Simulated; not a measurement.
# BiRbF6, a composed functional: a self-consistent calculation at fixed positions

Program: an electronic-structure code (development build), plane waves with its own PAW datasets. The cell is strained, with displaced atoms. It was generated, and needn't be a real material.

## Input

Lengths are in Å, energies in eV and positions fractional. Keys for the starting density, mixing and convergence are left out.

```yaml
crystal:
  lattice:
    - [3.81738, 2.23855, 2.607603]
    - [-3.811778, 2.250874, 2.588955]
    - [0.013474, -4.464625, 2.577276]
  atoms:
    - { symbol: Bi, position: [0.993213, 0.984574, 0.976792] }
    - { symbol: Rb, position: [0.507481, 0.504592, 0.519799] }
    - { symbol: F, position: [0.695004, 0.760116, 0.062387] }
    - { symbol: F, position: [0.128859, 0.727704, 0.796338] }
    - { symbol: F, position: [0.755377, 0.112118, 0.726616] }
    - { symbol: F, position: [0.288054, 0.218787, 0.905837] }
    - { symbol: F, position: [0.873594, 0.283711, 0.215449] }
    - { symbol: F, position: [0.209892, 0.907698, 0.270898] }
kpoints:
  mp_grid: { grid: [2, 2, 2], shift: [0, 0, 0] }
magnetization:
  spin_polarized: false
scf:
  occupations: { method: fermi_dirac }
hamiltonian:
  pseudopotentials: { kind: paw }
  xc:
    exchange: pbe
    correlation: pbe
    exx: [{ coeff: 0.215, omega: 1.009 }, { coeff: 0.107 }]
basis:
  ecutwfc: 420
```

## Result

The hybrid ran on the mesh above. Its free energy and density were then corrected to a 4×4×4 mesh, by adding the change that a PBE run showed between the two meshes.

- Free energy: -20515.0186 eV per cell, -2564.3773 eV per atom (its zero depends on the PAW datasets)
- Valence electrons: 66
- k-points at the start of the run: 8
- Spin: not polarised

Electrons near each atom are the smooth valence density's integral over a sphere (radii in Å: Bi 1.40, Rb 1.40, F 0.96). The spheres may overlap, only waves up to 11 Å⁻¹ are summed, and the values aren't ionic charges.

| Atom | Electrons |
|---|---|
| Bi 1 | 14.21 |
| Rb 2 | 7.45 |
| F 3 | 6.76 |
| F 4 | 6.89 |
| F 5 | 6.79 |
| F 6 | 6.77 |
| F 7 | 6.73 |
| F 8 | 6.80 |

Long-wave Fourier components of the smooth valence density, as its integral over the cell times exp(-iG·r), in electrons:

| h k l | d, Å | Re | Im |
|---|---|---|---|
| 0 0 1 | 5.063 | 17.5 | 3.34 |
| 1 0 0 | 5.060 | 11.7 | 0.74 |
| 0 1 0 | 5.047 | 14.4 | 0.72 |
| 0 1 -1 | 3.864 | 13.1 | 0.80 |
| 1 0 -1 | 3.853 | 11.5 | 0.92 |
| 1 -1 0 | 3.814 | 10.0 | -1.98 |
| 1 1 0 | 3.373 | 16.9 | -0.51 |
| 1 0 1 | 3.356 | 13.9 | -0.69 |
| 0 1 1 | 3.341 | 13.7 | 2.96 |
| 1 1 -1 | 3.087 | 11.8 | -0.21 |
| 1 -1 1 | 3.055 | 9.53 | 0.68 |
| 1 -1 -1 | 3.038 | 12.1 | -1.67 |
| 1 1 1 | 2.591 | -20.6 | 0.54 |
| 0 0 2 | 2.532 | -3.46 | 2.66 |

This state isn't known to be the ground state.
